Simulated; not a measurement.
# B2Ni8La2, PBE: a self-consistent calculation at fixed positions

Program: an electronic-structure code (development build), plane waves with its own PAW datasets. The cell is strained, with displaced atoms. It was generated, and needn't be a real material.

## Input

Lengths are in Å, energies in eV and positions fractional. Keys for the starting density, mixing and convergence are left out.

```yaml
crystal:
  lattice:
    - [2.644362, 4.638751, -0.138926]
    - [-2.698974, 4.670288, -0.067503]
    - [-0.096051, -0.160277, 7.024205]
  atoms:
    - { symbol: B, position: [0.354499, 0.331251, 0.509335] }
    - { symbol: B, position: [0.668268, 0.654734, 0.495351] }
    - { symbol: Ni, position: [0.507457, 0.496047, 0.257468] }
    - { symbol: Ni, position: [0.520284, 0.996537, 0.262947] }
    - { symbol: Ni, position: [0.999799, 0.520119, 0.252574] }
    - { symbol: Ni, position: [0.999889, 0.500511, 0.752122] }
    - { symbol: Ni, position: [0.511842, 0.981676, 0.737746] }
    - { symbol: Ni, position: [0.499815, 0.504702, 0.733793] }
    - { symbol: Ni, position: [0.338029, 0.333941, 0.998265] }
    - { symbol: Ni, position: [0.66274, 0.658253, 0.99863] }
    - { symbol: La, position: [0.002523, 0.006244, 0.496742] }
    - { symbol: La, position: [0.997353, 0.991642, 0.995611] }
kpoints:
  mp_grid: { grid: [4, 4, 3], shift: [0.5, 0.0, 0.0] }
magnetization:
  spin_polarized: false
scf:
  occupations: { method: fermi_dirac }
  lower_state_search: "off"
hamiltonian:
  pseudopotentials: { kind: paw }
  xc: pbe
basis:
  ecutwfc: 420
```

## Result

- Free energy: -59532.0403 eV per cell, -4961.0034 eV per atom (its zero depends on the PAW datasets)
- Energy extrapolated to zero smearing: -59531.8845 eV per cell
- Valence electrons: 172
- k-points at the start of the run: 24
- Spin: not polarised

Electrons near each atom are the smooth valence density's integral over a sphere (radii in Å: B 1.15, Ni 1.38, La 1.40). The spheres may overlap, only waves up to 11 Å⁻¹ are summed, and the values aren't ionic charges.

| Atom | Electrons |
|---|---|
| B 1 | 2.51 |
| B 2 | 2.57 |
| Ni 3 | 17.73 |
| Ni 4 | 17.68 |
| Ni 5 | 17.68 |
| Ni 6 | 17.71 |
| Ni 7 | 17.71 |
| Ni 8 | 17.79 |
| Ni 9 | 17.83 |
| Ni 10 | 17.86 |
| La 11 | 8.28 |
| La 12 | 8.29 |

Long-wave Fourier components of the smooth valence density, as its integral over the cell times exp(-iG·r), in electrons:

| h k l | d, Å | Re | Im |
|---|---|---|---|
| 0 0 1 | 7.017 | 23.6 | 0.41 |
| 0 1 0 | 4.658 | -36.9 | 3.90 |
| 1 1 0 | 4.651 | -33.9 | 2.11 |
| 1 0 0 | 4.607 | -36.7 | 4.18 |
| 1 1 -1 | 3.960 | -15.9 | 0.71 |
| 1 0 -1 | 3.935 | -10.9 | -0.01 |
| 0 1 1 | 3.883 | -14.2 | -0.27 |
| 0 1 -1 | 3.878 | -13.8 | 0.30 |
| 1 1 1 | 3.798 | -7.91 | -0.06 |
| 1 0 1 | 3.772 | -7.44 | -0.40 |
| 0 0 2 | 3.509 | -43.9 | 0.36 |
| 1 1 -2 | 2.864 | 21.0 | 0.11 |
| 1 0 -2 | 2.855 | 18.2 | -5.41 |
| 0 1 2 | 2.804 | 18.4 | -2.99 |

This state isn't known to be the ground state.
